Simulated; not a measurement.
# I2Ge4, r2SCAN with spin-orbit coupling: a self-consistent calculation at fixed positions

Program: an electronic-structure code (development build), plane waves with its own PAW datasets. The cell is a known structure type with other elements put in, at an estimated volume. It was generated, and needn't be a real material.

## Input

Lengths are in Å, energies in eV and positions fractional. Keys for the starting density, mixing and convergence are left out.

```yaml
crystal:
  lattice:
    - [6.43902, 0.0, 0.0]
    - [0.0, 6.730378, 0.0]
    - [0.0, 0.0, 4.24412]
  atoms:
    - { symbol: I, position: [0.0, 0.0, 0.0] }
    - { symbol: I, position: [0.5, 0.5, 0.5] }
    - { symbol: Ge, position: [0.2636, 0.3417, 0.0] }
    - { symbol: Ge, position: [0.7364, 0.6583, 0.0] }
    - { symbol: Ge, position: [0.7636, 0.1583, 0.5] }
    - { symbol: Ge, position: [0.2364, 0.8417, 0.5] }
kpoints:
  mp_grid: { grid: [3, 3, 4], shift: [0.5, 0.5, 0.0] }
magnetization:
  noncollinear: true
  spin_orbit: true
scf:
  occupations: { method: fermi_dirac }
hamiltonian:
  pseudopotentials: { kind: paw_fr }
  xc: r2scan
basis:
  ecutwfc: 500
```

## Result

- Free energy: -32224.8127 eV per cell, -5370.8021 eV per atom (its zero depends on the PAW datasets)
- Energy extrapolated to zero smearing: -32224.7025 eV per cell
- Valence electrons: 90
- k-points at the start of the run: 12
- Spin: spinor wavefunctions, with every site's spin moment under 0.01 μB

Electrons near each atom are the smooth valence density's integral over a sphere (radii in Å: I 1.40, Ge 1.40). The spheres may overlap, only waves up to 11 Å⁻¹ are summed, and the values aren't ionic charges.

| Atom | Electrons |
|---|---|
| I 1 | 15.09 |
| I 2 | 15.09 |
| Ge 3 | 12.57 |
| Ge 4 | 12.57 |
| Ge 5 | 12.57 |
| Ge 6 | 12.57 |

Long-wave Fourier components of the smooth valence density, as its integral over the cell times exp(-iG·r), in electrons:

| h k l | d, Å | Re | Im |
|---|---|---|---|
| 1 1 0 | 4.653 | 28.5 | 0.00 |
| 1 -1 0 | 4.653 | 28.5 | 0.00 |
| 0 1 1 | 3.590 | 0.09 | 0.00 |
| 0 1 -1 | 3.590 | 0.09 | 0.00 |
| 1 0 1 | 3.544 | 19.3 | 0.00 |
| 1 0 -1 | 3.544 | 19.3 | 0.00 |
| 0 2 0 | 3.365 | 5.51 | 0.00 |
| 2 0 0 | 3.220 | -17.9 | 0.00 |
| 1 1 1 | 3.136 | -32.9 | 0.00 |
| 1 1 -1 | 3.136 | -32.9 | 0.00 |
| 1 -1 1 | 3.136 | 32.9 | 0.00 |
| 1 -1 -1 | 3.136 | 32.9 | 0.00 |
| 1 2 0 | 2.982 | 34.7 | 0.00 |
| 1 -2 0 | 2.982 | -34.7 | 0.00 |

A later search on this cell and these settings reached a lower state, so the state above isn't the ground state.
